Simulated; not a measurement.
# Ni2Se2, PBE: a self-consistent calculation at fixed positions

Program: an electronic-structure code (development build), plane waves with its own PAW datasets. The cell is a known structure type with other elements put in, at an estimated volume. It was generated, and needn't be a real material.

## Input

Lengths are in Å, energies in eV and positions fractional. Keys for the starting density, mixing and convergence are left out.

```yaml
crystal:
  lattice:
    - [5.25846066, 2.62923033, 2.62923033]
    - [2.62923033, 5.25846066, 2.62923033]
    - [2.62923033, 2.62923033, 5.25846066]
  atoms:
    - { symbol: Ni, position: [0.0, 0.0, 0.0], spin: 2.0 }
    - { symbol: Ni, position: [0.5, 0.5, 0.5], spin: 2.0 }
    - { symbol: Se, position: [0.25, 0.25, 0.25] }
    - { symbol: Se, position: [0.75, 0.75, 0.75] }
kpoints:
  mp_grid: { grid: [6, 6, 6], shift: [0.0, 0.0, 0.0] }
magnetization:
  spin_polarized: true
scf:
  occupations: { method: gaussian, width: 0.027 }
hamiltonian:
  pseudopotentials: { kind: paw }
  xc: pbe
basis:
  ecutwfc: 420
```

## Result

- Free energy: -22617.6972 eV per cell, -5654.4243 eV per atom (its zero depends on the PAW datasets)
- Energy extrapolated to zero smearing: -22617.6965 eV per cell
- Valence electrons: 68
- k-points at the start of the run: 112 (the crystal's symmetry wasn't imposed)
- Spin: collinear
- Total spin moment of the cell: about 0.0 μB

Electrons near each atom are the smooth valence density's integral over a sphere (radii in Å: Ni 1.38, Se 1.40). The spheres may overlap, only waves up to 11 Å⁻¹ are summed, and the values aren't ionic charges. The spin moments are the program's own, from other spheres that don't overlap.

| Atom | Electrons | Spin moment, μB |
|---|---|---|
| Ni 1 | 17.37 | -0.78 |
| Ni 2 | 17.37 | 0.78 |
| Se 3 | 15.04 | 0.00 |
| Se 4 | 15.04 | 0.00 |

Long-wave Fourier components of the smooth valence density, as the integral over the cell of the density times exp(-iG·r), in electrons:

| h k l | d, Å | Re | Im |
|---|---|---|---|
| 2 2 2 | 3.036 | 5.42 | 0.00 |
| 0 1 1 | 3.036 | 5.41 | 0.00 |
| 1 0 1 | 3.036 | 5.41 | 0.00 |
| 1 1 0 | 3.036 | 5.41 | 0.00 |
| 1 1 2 | 2.629 | 45.0 | 0.00 |
| 1 2 1 | 2.629 | 45.0 | 0.00 |
| 2 1 1 | 2.629 | 45.0 | 0.00 |
| 3 2 3 | 1.859 | 34.2 | 0.00 |
| 3 3 2 | 1.859 | 34.2 | 0.00 |
| 0 1 -1 | 1.859 | 34.2 | 0.00 |
| 1 0 -1 | 1.859 | 34.2 | 0.00 |
| 1 -1 0 | 1.859 | 34.2 | 0.00 |
| 2 3 3 | 1.859 | 34.2 | 0.00 |
| 3 4 3 | 1.585 | 4.79 | 0.00 |

This state isn't known to be the ground state.
